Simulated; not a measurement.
# Cr16As15C, r2SCAN: a self-consistent calculation at fixed positions

Program: an electronic-structure code (development build), plane waves with its own PAW datasets. The cell is a crystal's, with a point defect. It was generated, and needn't be a real material.

## Input

Lengths are in Å, energies in eV and positions fractional. Keys for the starting density, mixing and convergence are left out.

```yaml
crystal:
  lattice:
    - [-5.209082, 2.606546, 2.606642]
    - [7.813324, 2.608154, 5.211078]
    - [2.605511, 7.817489, -5.209195]
  atoms:
    - { symbol: Cr, position: [0.284478, 0.471869, 0.074703] }
    - { symbol: Cr, position: [0.214642, 0.719006, 0.340497] }
    - { symbol: Cr, position: [0.219404, 0.988805, 0.580518] }
    - { symbol: Cr, position: [0.300647, 0.217119, 0.863616] }
    - { symbol: Cr, position: [0.245065, 0.098554, 0.226721] }
    - { symbol: Cr, position: [0.24359, 0.322273, 0.466144] }
    - { symbol: Cr, position: [0.242302, 0.635231, 0.703443] }
    - { symbol: Cr, position: [0.269589, 0.856982, 0.950189] }
    - { symbol: Cr, position: [0.708256, 0.103353, 0.016152] }
    - { symbol: Cr, position: [0.72757, 0.398552, 0.255608] }
    - { symbol: Cr, position: [0.740732, 0.651864, 0.532848] }
    - { symbol: Cr, position: [0.765299, 0.930332, 0.756785] }
    - { symbol: Cr, position: [0.786222, 0.797322, 0.189405] }
    - { symbol: Cr, position: [0.723012, 0.00119, 0.424905] }
    - { symbol: Cr, position: [0.738051, 0.290605, 0.634843] }
    - { symbol: Cr, position: [0.743738, 0.540373, 0.917736] }
    - { symbol: As, position: [0.003013, 0.998137, 0.027798] }
    - { symbol: As, position: [0.020421, 0.234662, 0.231924] }
    - { symbol: As, position: [0.024454, 0.488221, 0.516545] }
    - { symbol: As, position: [0.944073, 0.738128, 0.722487] }
    - { symbol: As, position: [0.920668, 0.628962, 0.099875] }
    - { symbol: As, position: [0.982389, 0.898774, 0.368019] }
    - { symbol: As, position: [0.004643, 0.112987, 0.631399] }
    - { symbol: As, position: [0.045503, 0.414858, 0.8924] }
    - { symbol: As, position: [0.500796, 0.928659, 0.182136] }
    - { symbol: As, position: [0.435822, 0.165049, 0.42847] }
    - { symbol: As, position: [0.518739, 0.428591, 0.689947] }
    - { symbol: As, position: [0.525496, 0.701849, 0.9594] }
    - { symbol: As, position: [0.49103, 0.32458, 0.044441] }
    - { symbol: As, position: [0.557636, 0.583708, 0.319531] }
    - { symbol: As, position: [0.530482, 0.83175, 0.581235] }
    - { symbol: C, position: [0.502118, 0.028769, 0.786934] }
kpoints:
  mp_grid: { grid: [3, 2, 2], shift: [0.0, 0.0, 0.0] }
magnetization:
  spin_polarized: false
scf:
  occupations: { method: fermi_dirac }
  lower_state_search: "off"
hamiltonian:
  pseudopotentials: { kind: paw }
  xc: r2scan
total_charge: -1
basis:
  ecutwfc: 500
```

## Result

- Free energy: -127301.5524 eV per cell, -3978.1735 eV per atom (its zero depends on the PAW datasets)
- Energy extrapolated to zero smearing: -127300.4400 eV per cell
- Valence electrons: 454
- k-points at the start of the run: 8
- Spin: not polarised

Electrons near each atom are the smooth valence density's integral over a sphere (radii in Å: Cr 1.40, As 1.40, C 1.06). The spheres may overlap, only waves up to 11 Å⁻¹ are summed, and the values aren't ionic charges.

| Atom | Electrons |
|---|---|
| Cr 1 | 13.48 |
| Cr 2 | 12.88 |
| Cr 3 | 13.47 |
| Cr 4 | 13.15 |
| Cr 5 | 13.66 |
| Cr 6 | 13.20 |
| Cr 7 | 13.19 |
| Cr 8 | 12.98 |
| Cr 9 | 13.13 |
| Cr 10 | 13.06 |
| Cr 11 | 13.46 |
| Cr 12 | 13.54 |
| Cr 13 | 13.79 |
| Cr 14 | 13.44 |
| Cr 15 | 13.08 |
| Cr 16 | 13.65 |
| As 17 | 14.29 |
| As 18 | 14.20 |
| As 19 | 14.22 |
| As 20 | 14.38 |
| As 21 | 14.44 |
| As 22 | 14.58 |
| As 23 | 14.50 |
| As 24 | 14.19 |
| As 25 | 14.30 |
| As 26 | 14.53 |
| As 27 | 14.22 |
| As 28 | 14.19 |
| As 29 | 14.56 |
| As 30 | 14.28 |
| As 31 | 14.53 |
| C 32 | 3.31 |

Long-wave Fourier components of the smooth valence density, as its integral over the cell times exp(-iG·r), in electrons:

| h k l | d, Å | Re | Im |
|---|---|---|---|
| 0 0 1 | 9.627 | -4.21 | -9.50 |
| 0 1 0 | 9.152 | 5.54 | 11.9 |
| 0 1 1 | 7.048 | -17.7 | -13.0 |
| 0 1 -1 | 6.283 | -8.77 | 13.7 |
| 1 0 0 | 6.018 | 2.24 | 9.87 |
| 1 -1 0 | 5.969 | 38.0 | -10.8 |
| 1 -1 -1 | 5.426 | 6.31 | 10.1 |
| 1 0 -1 | 5.263 | -7.91 | -3.06 |
| 1 0 1 | 4.957 | -7.92 | 3.98 |
| 0 0 2 | 4.814 | 19.8 | -23.0 |
| 1 -1 1 | 4.781 | -4.89 | -10.2 |
| 0 2 0 | 4.576 | 11.6 | 4.99 |
| 0 1 2 | 4.477 | -3.40 | -15.7 |
| 1 1 0 | 4.427 | -18.6 | -1.56 |

This state isn't known to be the ground state.
